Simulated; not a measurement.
# Ni2C2O6Pd, PBE: a self-consistent calculation at fixed positions

Program: an electronic-structure code (development build), plane waves with its own PAW datasets. The cell is a crystal's, with a point defect. It was generated, and needn't be a real material.

## Input

Lengths are in Å, energies in eV and positions fractional. Keys for the starting density, mixing and convergence are left out.

```yaml
crystal:
  lattice:
    - [2.470807, 4.259158, -0.070899]
    - [-2.493852, 4.272463, -0.115235]
    - [-2.438843, 1.313871, 5.086239]
  atoms:
    - { symbol: Ni, position: [0.972182, 0.018008, 0.970425] }
    - { symbol: Ni, position: [0.511342, 0.984485, 0.48384] }
    - { symbol: C, position: [0.238745, 0.495275, 0.709689] }
    - { symbol: C, position: [0.757476, 0.503239, 0.229174] }
    - { symbol: O, position: [0.553342, 0.173479, 0.767342] }
    - { symbol: O, position: [0.251169, 0.73555, 0.749618] }
    - { symbol: O, position: [0.992822, 0.50834, 0.747285] }
    - { symbol: O, position: [0.479749, 0.777806, 0.233647] }
    - { symbol: O, position: [0.748129, 0.236428, 0.250481] }
    - { symbol: O, position: [0.002481, 0.531132, 0.234724] }
    - { symbol: Pd, position: [0.250383, 0.296096, 0.03707] }
kpoints:
  mp_grid: { grid: [5, 5, 4], shift: [0.5, 0.5, 0.0] }
magnetization:
  spin_polarized: false
scf:
  occupations: { method: fermi_dirac }
  lower_state_search: "off"
hamiltonian:
  pseudopotentials: { kind: paw }
  xc: pbe
basis:
  ecutwfc: 420
```

## Result

- Free energy: -22542.2160 eV per cell, -2049.2924 eV per atom (its zero depends on the PAW datasets)
- Energy extrapolated to zero smearing: -22542.0535 eV per cell
- Valence electrons: 98
- k-points at the start of the run: 51
- Spin: not polarised

Electrons near each atom are the smooth valence density's integral over a sphere (radii in Å: Ni 1.38, C 1.06, O 0.95, Pd 1.40). The spheres may overlap, only waves up to 11 Å⁻¹ are summed, and the values aren't ionic charges.

| Atom | Electrons |
|---|---|
| Ni 1 | 17.44 |
| Ni 2 | 17.36 |
| C 3 | 6.08 |
| C 4 | 5.60 |
| O 5 | 5.74 |
| O 6 | 5.88 |
| O 7 | 6.37 |
| O 8 | 5.88 |
| O 9 | 5.88 |
| O 10 | 5.99 |
| Pd 11 | 19.18 |

Long-wave Fourier components of the smooth valence density, as its integral over the cell times exp(-iG·r), in electrons:

| h k l | d, Å | Re | Im |
|---|---|---|---|
| 0 0 1 | 5.135 | 15.8 | -2.20 |
| 1 1 0 | 4.156 | -14.7 | 6.58 |
| 1 0 0 | 4.118 | 0.24 | -9.14 |
| 0 1 1 | 4.101 | -6.28 | -13.4 |
| 0 1 0 | 3.816 | 14.0 | -11.5 |
| 1 0 -1 | 3.752 | 19.5 | -15.0 |
| 1 1 1 | 3.662 | 3.50 | 10.6 |
| 1 1 -1 | 2.922 | 26.4 | -2.05 |
| 1 0 1 | 2.854 | 32.6 | -4.70 |
| 0 1 2 | 2.816 | 28.8 | 0.33 |
| 0 0 2 | 2.567 | 6.49 | 0.50 |
| 0 1 -1 | 2.550 | -1.07 | -13.9 |
| 1 0 -2 | 2.509 | 4.87 | -7.88 |
| 1 -1 -1 | 2.482 | 29.2 | 4.08 |

This state isn't known to be the ground state.
